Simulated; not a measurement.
# Lu2C2N6H6, PBE: a self-consistent calculation at fixed positions

Program: an electronic-structure code (development build), plane waves with its own PAW datasets. The cell is a known structure type with other elements put in, at an estimated volume. It was generated, and needn't be a real material.

## Input

Lengths are in Å, energies in eV and positions fractional. Keys for the starting density, mixing and convergence are left out.

```yaml
crystal:
  lattice:
    - [2.668218, 4.621494, 0.0]
    - [-2.668228, 4.621494, 0.0]
    - [0.0, 0.0, 6.76784]
  atoms:
    - { symbol: Lu, position: [0.0, 0.0, 0.0] }
    - { symbol: Lu, position: [0.0, 0.0, 0.5] }
    - { symbol: C, position: [0.33333, 0.33334, 0.25] }
    - { symbol: C, position: [0.66667, 0.66666, 0.75] }
    - { symbol: "N", position: [0.3174, 0.0806, 0.25] }
    - { symbol: "N", position: [0.9194, 0.398, 0.75] }
    - { symbol: "N", position: [0.602, 0.3174, 0.25] }
    - { symbol: "N", position: [0.6826, 0.9194, 0.75] }
    - { symbol: "N", position: [0.0806, 0.602, 0.25] }
    - { symbol: "N", position: [0.398, 0.6826, 0.75] }
    - { symbol: H, position: [0.5294, 0.9097, 0.25] }
    - { symbol: H, position: [0.0903, 0.4391, 0.75] }
    - { symbol: H, position: [0.5609, 0.5294, 0.25] }
    - { symbol: H, position: [0.4706, 0.0903, 0.75] }
    - { symbol: H, position: [0.9097, 0.5609, 0.25] }
    - { symbol: H, position: [0.4391, 0.4706, 0.75] }
kpoints:
  mp_grid: { grid: [4, 4, 3], shift: [0.0, 0.0, 0.0] }
magnetization:
  spin_polarized: false
scf:
  occupations: { method: fermi_dirac }
  lower_state_search: "off"
hamiltonian:
  pseudopotentials: { kind: paw }
  xc: pbe
basis:
  ecutwfc: 420
```

## Result

- Free energy: -32370.8096 eV per cell, -2023.1756 eV per atom (its zero depends on the PAW datasets)
- Energy extrapolated to zero smearing: -32370.7232 eV per cell
- Valence electrons: 94
- k-points at the start of the run: 8
- Spin: not polarised

Electrons near each atom are the smooth valence density's integral over a sphere (radii in Å: Lu 1.40, C 1.06, N 1.02, H 0.66). The spheres may overlap, only waves up to 11 Å⁻¹ are summed, and the values aren't ionic charges.

| Atom | Electrons |
|---|---|
| Lu 1 | 22.75 |
| Lu 2 | 22.75 |
| C 3 | 4.94 |
| C 4 | 4.94 |
| N 5 | 5.30 |
| N 6 | 5.30 |
| N 7 | 5.30 |
| N 8 | 5.30 |
| N 9 | 5.30 |
| N 10 | 5.30 |
| H 11 | 0.93 |
| H 12 | 0.93 |
| H 13 | 0.93 |
| H 14 | 0.93 |
| H 15 | 0.93 |
| H 16 | 0.93 |

Long-wave Fourier components of the smooth valence density, as its integral over the cell times exp(-iG·r), in electrons:

| h k l | d, Å | Re | Im |
|---|---|---|---|
| 0 1 0 | 4.622 | 34.0 | 0.00 |
| 1 0 0 | 4.622 | 34.0 | 0.00 |
| 1 1 0 | 4.622 | 34.0 | 0.00 |
| 1 1 1 | 3.817 | 9.55 | 0.00 |
| 1 1 -1 | 3.817 | -9.55 | 0.00 |
| 0 1 1 | 3.817 | -9.55 | 0.00 |
| 0 1 -1 | 3.817 | 9.55 | 0.00 |
| 1 0 1 | 3.817 | -9.55 | 0.00 |
| 1 0 -1 | 3.817 | 9.55 | 0.00 |
| 0 0 2 | 3.384 | 5.86 | 0.00 |
| 0 1 2 | 2.730 | 37.4 | 0.00 |
| 0 1 -2 | 2.730 | 37.4 | 0.00 |
| 1 0 2 | 2.730 | 37.4 | 0.00 |
| 1 0 -2 | 2.730 | 37.4 | 0.00 |

This state isn't known to be the ground state.
